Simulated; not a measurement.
# Ir4Ce4In4, r2SCAN: a self-consistent calculation at fixed positions

Program: an electronic-structure code (development build), plane waves with its own PAW datasets. The cell is a slab in vacuum. It was generated, and needn't be a real material.

## Input

Lengths are in Å, energies in eV and positions fractional. Keys for the starting density, mixing and convergence are left out.

```yaml
crystal:
  lattice:
    - [4.833968, 0.0, 0.0]
    - [0.000799, 7.702445, 0.0]
    - [0.0, 0.0, 18.294867]
  atoms:
    - { symbol: Ir, position: [0.236681, 0.440638, 0.24488] }
    - { symbol: Ir, position: [0.728179, 0.944058, 0.344318] }
    - { symbol: Ir, position: [0.267669, 0.063373, 0.025455] }
    - { symbol: Ir, position: [0.759215, 0.571186, 0.123394] }
    - { symbol: Ce, position: [0.254561, 0.684366, 0.398148] }
    - { symbol: Ce, position: [0.760663, 0.179995, 0.194836] }
    - { symbol: Ce, position: [0.254297, 0.821444, 0.181736] }
    - { symbol: Ce, position: [0.761081, 0.320399, 0.414801] }
    - { symbol: In, position: [0.254399, 0.389801, 0.099818] }
    - { symbol: In, position: [0.739207, 0.891067, 0.052456] }
    - { symbol: In, position: [0.25083, 0.113556, 0.316845] }
    - { symbol: In, position: [0.746987, 0.604612, 0.268533] }
kpoints:
  mp_grid: { grid: [4, 3, 1], shift: [0.5, 0.0, 0.0] }
magnetization:
  spin_polarized: false
scf:
  occupations: { method: methfessel_paxton, width: 0.0643 }
  lower_state_search: standard
hamiltonian:
  pseudopotentials: { kind: paw }
  xc: r2scan
basis:
  ecutwfc: 500
```

## Result

- Free energy: -96597.5652 eV per cell, -8049.7971 eV per atom (its zero depends on the PAW datasets)
- Energy extrapolated to zero smearing: -96597.5682 eV per cell
- Valence electrons: 168
- k-points at the start of the run: 6
- Spin: not polarised

Electrons near each atom are the smooth valence density's integral over a sphere (radii in Å: Ir 1.40, Ce 1.40, In 1.40). The spheres may overlap, only waves up to 11 Å⁻¹ are summed, and the values aren't ionic charges.

| Atom | Electrons |
|---|---|
| Ir 1 | 15.85 |
| Ir 2 | 15.75 |
| Ir 3 | 15.67 |
| Ir 4 | 15.81 |
| Ce 5 | 9.21 |
| Ce 6 | 9.22 |
| Ce 7 | 9.22 |
| Ce 8 | 9.23 |
| In 9 | 11.48 |
| In 10 | 11.46 |
| In 11 | 11.57 |
| In 12 | 11.62 |

Long-wave Fourier components of the smooth valence density, as the integral over the cell of the density times exp(-iG·r), in electrons:

| h k l | d, Å | Re | Im |
|---|---|---|---|
| 0 0 1 | 18.295 | 25.0 | -115 |
| 0 0 2 | 9.147 | -20.2 | -9.45 |
| 0 1 0 | 7.702 | 0.37 | -0.05 |
| 0 1 1 | 7.099 | 5.30 | 9.91 |
| 0 1 -1 | 7.099 | 2.94 | -9.96 |
| 0 0 3 | 6.098 | 20.5 | -22.7 |
| 0 1 2 | 5.892 | 21.0 | 16.8 |
| 0 1 -2 | 5.892 | 18.7 | -18.3 |
| 1 0 0 | 4.834 | -2.09 | -0.07 |
| 0 1 3 | 4.781 | 41.9 | -8.65 |
| 0 1 -3 | 4.781 | 33.0 | 6.91 |
| 1 0 1 | 4.674 | 1.78 | -7.97 |
| 1 0 -1 | 4.674 | -3.50 | -8.55 |
| 0 0 4 | 4.574 | -7.16 | -21.0 |

This state isn't known to be the ground state. Spin polarisation was switched off, and a magnetic state may lie much lower.
